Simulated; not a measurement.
# Sb2Na2Ti2O, r2SCAN +U: a self-consistent calculation at fixed positions

Program: an electronic-structure code (development build), plane waves with its own PAW datasets. The cell is strained, with displaced atoms. It was generated, and needn't be a real material.

## Input

Lengths are in Å, energies in eV and positions fractional. Keys for the starting density, mixing and convergence are left out.

```yaml
crystal:
  lattice:
    - [-0.056926, 4.300675, 0.08153]
    - [4.267974, -0.056926, 0.153911]
    - [1.798675, 1.95933, -8.284809]
  atoms:
    - { symbol: Sb, position: [0.152207, 0.13077, 0.767743] }
    - { symbol: Sb, position: [0.876488, 0.949606, 0.248817] }
    - { symbol: Na, position: [0.328488, 0.332948, 0.345407] }
    - { symbol: Na, position: [0.720041, 0.690719, 0.611652] }
    - { symbol: Ti, position: [0.532155, 0.996974, 0.99558] }
    - { symbol: Ti, position: [0.998127, 0.51712, 0.983941] }
    - { symbol: O, position: [0.522347, 0.477301, 0.021975] }
kpoints:
  mp_grid: { grid: [4, 4, 2], shift: [0.0, 0.0, 0.5] }
magnetization:
  spin_polarized: false
scf:
  occupations: { method: fermi_dirac }
  lower_state_search: "off"
hamiltonian:
  pseudopotentials: { kind: paw }
  xc: r2scan
  hubbard:
    projectors: all-electron-ortho-atomic
    sites: [{ species: Ti, l: d, u_eff: 2.86 }]
basis:
  ecutwfc: 500
```

## Result

- Free energy: -21552.7458 eV per cell, -3078.9637 eV per atom (its zero depends on the PAW datasets)
- Energy extrapolated to zero smearing: -21552.7098 eV per cell
- Valence electrons: 78
- k-points at the start of the run: 16
- Spin: not polarised

Electrons near each atom are the smooth valence density's integral over a sphere (radii in Å: Sb 1.40, Na 1.40, Ti 1.40, O 0.95). The spheres may overlap, only waves up to 11 Å⁻¹ are summed, and the values aren't ionic charges.

| Atom | Electrons |
|---|---|
| Sb 1 | 13.33 |
| Sb 2 | 13.26 |
| Na 3 | 8.29 |
| Na 4 | 8.22 |
| Ti 5 | 10.79 |
| Ti 6 | 10.83 |
| O 7 | 5.72 |

Eigenvalues of the Hubbard occupation matrices (for one spin):

- Ti 5 3d: 0.09 0.10 0.19 0.33 0.61
- Ti 6 3d: 0.10 0.22 0.25 0.31 0.43

Long-wave Fourier components of the smooth valence density, as its integral over the cell times exp(-iG·r), in electrons:

| h k l | d, Å | Re | Im |
|---|---|---|---|
| 0 0 1 | 8.381 | 18.2 | -1.05 |
| 1 0 0 | 4.203 | 4.72 | 2.07 |
| 0 1 0 | 4.201 | 6.94 | -3.90 |
| 0 0 2 | 4.191 | -1.09 | 2.80 |
| 1 0 1 | 4.123 | 5.75 | 1.62 |
| 0 1 1 | 4.057 | 1.61 | -3.81 |
| 0 1 -1 | 3.513 | -0.96 | -0.64 |
| 1 0 -1 | 3.474 | -6.70 | -2.00 |
| 1 0 2 | 3.343 | -1.62 | 8.48 |
| 0 1 2 | 3.273 | -5.73 | 8.16 |
| 1 -1 0 | 3.069 | 20.4 | 1.23 |
| 1 1 1 | 2.982 | 19.8 | -7.58 |
| 1 -1 1 | 2.905 | -11.4 | -1.75 |
| 1 1 0 | 2.882 | -16.1 | 3.19 |

This state isn't known to be the ground state.
